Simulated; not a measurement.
# OsLi, PBE: a self-consistent calculation at fixed positions

Program: an electronic-structure code (development build), plane waves with its own PAW datasets. The cell is a known structure type with other elements put in, at an estimated volume. It was generated, and needn't be a real material.

## Input

Lengths are in Å, energies in eV and positions fractional. Keys for the starting density, mixing and convergence are left out.

```yaml
crystal:
  lattice:
    - [2.068841, 1.194443, 1.711384]
    - [-2.068841, 1.194443, 1.711384]
    - [0.0, -2.388895, 1.711384]
  atoms:
    - { symbol: Os, position: [0.0, 0.0, 0.0] }
    - { symbol: Li, position: [0.5, 0.5, 0.5] }
kpoints:
  mp_grid: { grid: [6, 6, 6], shift: [0.5, 0.5, 0.5] }
magnetization:
  spin_polarized: false
scf:
  occupations: { method: fermi_dirac, width: 0.0689 }
  lower_state_search: "off"
hamiltonian:
  pseudopotentials: { kind: paw }
  xc: pbe
basis:
  ecutwfc: 420
```

## Result

- Free energy: -11587.7226 eV per cell, -5793.8613 eV per atom (its zero depends on the PAW datasets)
- Energy extrapolated to zero smearing: -11587.7042 eV per cell
- Valence electrons: 19
- k-points at the start of the run: 28
- Spin: not polarised

Electrons near each atom are the smooth valence density's integral over a sphere (radii in Å: Os 1.40, Li 1.40). The spheres may overlap, only waves up to 11 Å⁻¹ are summed, and the values aren't ionic charges.

| Atom | Electrons |
|---|---|
| Os 1 | 14.66 |
| Li 2 | 3.80 |

Long-wave Fourier components of the smooth valence density, as its integral over the cell times exp(-iG·r), in electrons:

| h k l | d, Å | Re | Im |
|---|---|---|---|
| 0 0 1 | 2.938 | 6.93 | 0.00 |
| 0 1 0 | 2.938 | 6.93 | 0.00 |
| 1 0 0 | 2.938 | 6.93 | 0.00 |
| 0 1 1 | 2.087 | 7.02 | 0.00 |
| 1 0 1 | 2.087 | 7.02 | 0.00 |
| 1 1 0 | 2.087 | 7.02 | 0.00 |
| 1 -1 0 | 2.069 | 6.92 | 0.00 |
| 0 1 -1 | 2.069 | 6.92 | 0.00 |
| 1 0 -1 | 2.069 | 6.92 | 0.00 |
| 1 1 1 | 1.711 | 2.34 | 0.00 |
| 1 -1 1 | 1.692 | 2.25 | 0.00 |
| 1 -1 -1 | 1.692 | 2.25 | 0.00 |
| 1 1 -1 | 1.692 | 2.25 | 0.00 |
| 0 0 2 | 1.469 | 3.66 | 0.00 |

This state isn't known to be the ground state.
